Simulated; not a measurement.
# TlIr2Mo, PBEsol: a self-consistent calculation at fixed positions

Program: an electronic-structure code (development build), plane waves with its own PAW datasets. The cell is a known structure type with other elements put in, at an estimated volume. It was generated, and needn't be a real material.

## Input

Lengths are in Å, energies in eV and positions fractional. Keys for the starting density, mixing and convergence are left out.

```yaml
crystal:
  lattice:
    - [3.442882, 0.0, 0.0]
    - [-1.721441, 2.981625, 0.0]
    - [-1.721441, 0.993872, 7.110232]
  atoms:
    - { symbol: Tl, position: [0.1667, 0.8333, 0.5001] }
    - { symbol: Ir, position: [0.39, 0.61, 0.17] }
    - { symbol: Mo, position: [0.0, 0.0, 0.0] }
    - { symbol: Ir, position: [0.61, 0.39, 0.83] }
kpoints:
  mp_grid: { grid: [6, 6, 3], shift: [0.0, 0.0, 0.5] }
magnetization:
  spin_polarized: false
scf:
  occupations: { method: fermi_dirac }
  lower_state_search: "off"
hamiltonian:
  pseudopotentials: { kind: paw }
  xc: pbesol
basis:
  ecutwfc: 420
```

## Result

- Free energy: -39787.1242 eV per cell, -9946.7811 eV per atom (its zero depends on the PAW datasets)
- Energy extrapolated to zero smearing: -39787.1043 eV per cell
- Valence electrons: 61
- k-points at the start of the run: 34
- Spin: not polarised

Electrons near each atom are the smooth valence density's integral over a sphere (radii in Å: Tl 1.40, Ir 1.40, Mo 1.40). The spheres may overlap, only waves up to 11 Å⁻¹ are summed, and the values aren't ionic charges.

| Atom | Electrons |
|---|---|
| Tl 1 | 11.29 |
| Ir 2 | 16.45 |
| Mo 3 | 14.01 |
| Ir 4 | 16.45 |

Long-wave Fourier components of the smooth valence density, as its integral over the cell times exp(-iG·r), in electrons:

| h k l | d, Å | Re | Im |
|---|---|---|---|
| 0 0 1 | 7.110 | 15.8 | 0.01 |
| 0 0 2 | 3.555 | 4.82 | -0.02 |
| 0 1 0 | 2.953 | -4.13 | 5.87 |
| 1 0 0 | 2.953 | -4.13 | -5.87 |
| 1 -1 -1 | 2.953 | -4.13 | 5.87 |
| 0 1 1 | 2.872 | 7.64 | -5.69 |
| 1 0 -1 | 2.872 | 7.64 | 5.69 |
| 1 -1 0 | 2.872 | 7.64 | -5.69 |
| 1 0 1 | 2.603 | -12.2 | 5.05 |
| 1 -1 -2 | 2.603 | -12.2 | -5.05 |
| 0 1 -1 | 2.603 | -12.2 | -5.05 |
| 0 1 2 | 2.444 | 23.6 | 4.61 |
| 1 0 -2 | 2.444 | 23.6 | -4.61 |
| 1 -1 1 | 2.444 | 23.6 | 4.61 |

This state isn't known to be the ground state.
